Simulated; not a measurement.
# Ni2Si2U, PBE +U: a self-consistent calculation at fixed positions

Program: an electronic-structure code (development build), plane waves with its own PAW datasets. The cell matches entry 1537975 of the Crystallography Open Database, at 1.040 times its volume per atom.

## Input

Lengths are in Å, energies in eV and positions fractional. Keys for the starting density, mixing and convergence are left out.

```yaml
crystal:
  lattice:
    - [-2.01073497, 2.01073497, 4.82334275]
    - [2.01073497, -2.01073497, 4.82334275]
    - [2.01073497, 2.01073497, -4.82334275]
  atoms:
    - { symbol: Ni, position: [0.75, 0.25, 0.5], spin: 2.0 }
    - { symbol: Ni, position: [0.25, 0.75, 0.5], spin: 2.0 }
    - { symbol: Si, position: [0.372, 0.372, 0.0] }
    - { symbol: Si, position: [0.628, 0.628, 0.0] }
    - { symbol: U, position: [0.0, 0.0, 0.0], spin: 2.0 }
kpoints:
  mp_grid: { grid: [5, 5, 6], shift: [0.0, 0.0, 0.0] }
magnetization:
  spin_polarized: true
scf:
  occupations: { method: fermi_dirac }
hamiltonian:
  pseudopotentials: { kind: paw }
  xc: pbe
  hubbard:
    projectors: all-electron-ortho-atomic
    sites:
      - { species: Ni, l: d, u_eff: 5.15 }
      - { species: U, l: f, u_eff: 4.57 }
basis:
  ecutwfc: 420
```

## Result

- Free energy: -27038.0184 eV per cell, -5407.6037 eV per atom (its zero depends on the PAW datasets)
- Energy extrapolated to zero smearing: -27037.9833 eV per cell
- Valence electrons: 58
- k-points at the start of the run: 48
- Spin: collinear
- Total spin moment of the cell: about 2.1 μB

Electrons near each atom are the smooth valence density's integral over a sphere (radii in Å: Ni 1.38, Si 1.40, U 1.40). The spheres may overlap, only waves up to 11 Å⁻¹ are summed, and the values aren't ionic charges. The spin moments are the program's own, from other spheres that don't overlap.

| Atom | Electrons | Spin moment, μB |
|---|---|---|
| Ni 1 | 18.02 | -0.01 |
| Ni 2 | 18.02 | -0.01 |
| Si 3 | 3.69 | -0.01 |
| Si 4 | 3.69 | -0.01 |
| U 5 | 10.72 | 1.98 |

Long-wave Fourier components of the smooth valence density, as the integral over the cell of the density times exp(-iG·r), in electrons:

| h k l | d, Å | Re | Im |
|---|---|---|---|
| 1 1 -1 | 4.823 | -23.0 | 0.00 |
| 0 1 0 | 3.712 | 4.81 | 0.00 |
| 0 1 -1 | 3.712 | 4.81 | 0.00 |
| 1 0 0 | 3.712 | 4.81 | 0.00 |
| 1 0 -1 | 3.712 | 4.81 | 0.00 |
| 0 0 1 | 2.844 | -20.1 | 0.00 |
| 1 -1 0 | 2.844 | -20.1 | 0.00 |
| 1 2 -2 | 2.511 | 4.55 | 0.00 |
| 1 2 -1 | 2.511 | 4.55 | 0.00 |
| 2 1 -2 | 2.511 | 4.55 | 0.00 |
| 2 1 -1 | 2.511 | 4.55 | 0.00 |
| 0 2 -1 | 2.450 | 28.0 | 0.00 |
| 1 1 0 | 2.450 | 28.0 | 0.00 |
| 1 1 -2 | 2.450 | 28.0 | 0.00 |

A later search on this cell and these settings reached a lower state, so the state above isn't the ground state. An open f shell has many self-consistent states, and a run often ends in a higher one.
